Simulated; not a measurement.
# Cs2Au2Te2, PBE: a self-consistent calculation at fixed positions

Program: an electronic-structure code (development build), plane waves with its own PAW datasets. The cell is strained, with displaced atoms. It was generated, and needn't be a real material.

## Input

Lengths are in Å, energies in eV and positions fractional. Keys for the starting density, mixing and convergence are left out.

```yaml
crystal:
  lattice:
    - [6.229288, -0.00935, -0.005643]
    - [-0.008019, 5.35212, 0.012365]
    - [-0.006516, 0.016648, 7.190323]
  atoms:
    - { symbol: Cs, position: [0.280463, 0.492862, 0.712746] }
    - { symbol: Cs, position: [0.756938, 0.508481, 0.296747] }
    - { symbol: Au, position: [0.96477, 0.997227, 0.006013] }
    - { symbol: Au, position: [0.504188, 0.992247, 0.980414] }
    - { symbol: Te, position: [0.2589, 0.9832, 0.270581] }
    - { symbol: Te, position: [0.768823, 0.983013, 0.727414] }
kpoints:
  mp_grid: { grid: [3, 4, 3], shift: [0.0, 0.5, 0.5] }
magnetization:
  spin_polarized: false
scf:
  occupations: { method: fermi_dirac }
  lower_state_search: "off"
hamiltonian:
  pseudopotentials: { kind: paw }
  xc: pbe
basis:
  ecutwfc: 420
```

## Result

- Free energy: -51603.6216 eV per cell, -8600.6036 eV per atom (its zero depends on the PAW datasets)
- Energy extrapolated to zero smearing: -51603.6214 eV per cell
- Valence electrons: 88
- k-points at the start of the run: 18
- Spin: not polarised

Electrons near each atom are the smooth valence density's integral over a sphere (radii in Å: Cs 1.40, Au 1.40, Te 1.40). The spheres may overlap, only waves up to 11 Å⁻¹ are summed, and the values aren't ionic charges.

| Atom | Electrons |
|---|---|
| Cs 1 | 6.68 |
| Cs 2 | 6.68 |
| Au 3 | 18.06 |
| Au 4 | 18.00 |
| Te 5 | 14.20 |
| Te 6 | 14.44 |

Long-wave Fourier components of the smooth valence density, as the integral over the cell of the density times exp(-iG·r), in electrons:

| h k l | d, Å | Re | Im |
|---|---|---|---|
| 0 0 1 | 7.190 | 27.0 | 1.54 |
| 1 0 0 | 6.229 | -0.52 | 4.15 |
| 0 1 0 | 5.352 | 46.6 | 3.93 |
| 1 0 -1 | 4.712 | 14.2 | 4.86 |
| 1 0 1 | 4.704 | -14.6 | 1.77 |
| 0 1 1 | 4.303 | 29.3 | 1.78 |
| 0 1 -1 | 4.284 | 28.5 | -0.54 |
| 1 -1 0 | 4.066 | 1.61 | 3.72 |
| 1 1 0 | 4.053 | 0.53 | 3.06 |
| 0 0 2 | 3.595 | -1.59 | 2.43 |
| 1 -1 -1 | 3.546 | 27.9 | 1.04 |
| 1 1 1 | 3.535 | -28.9 | 1.34 |
| 1 -1 1 | 3.532 | -28.7 | 6.62 |
| 1 1 -1 | 3.527 | 28.1 | 4.56 |

This state isn't known to be the ground state.
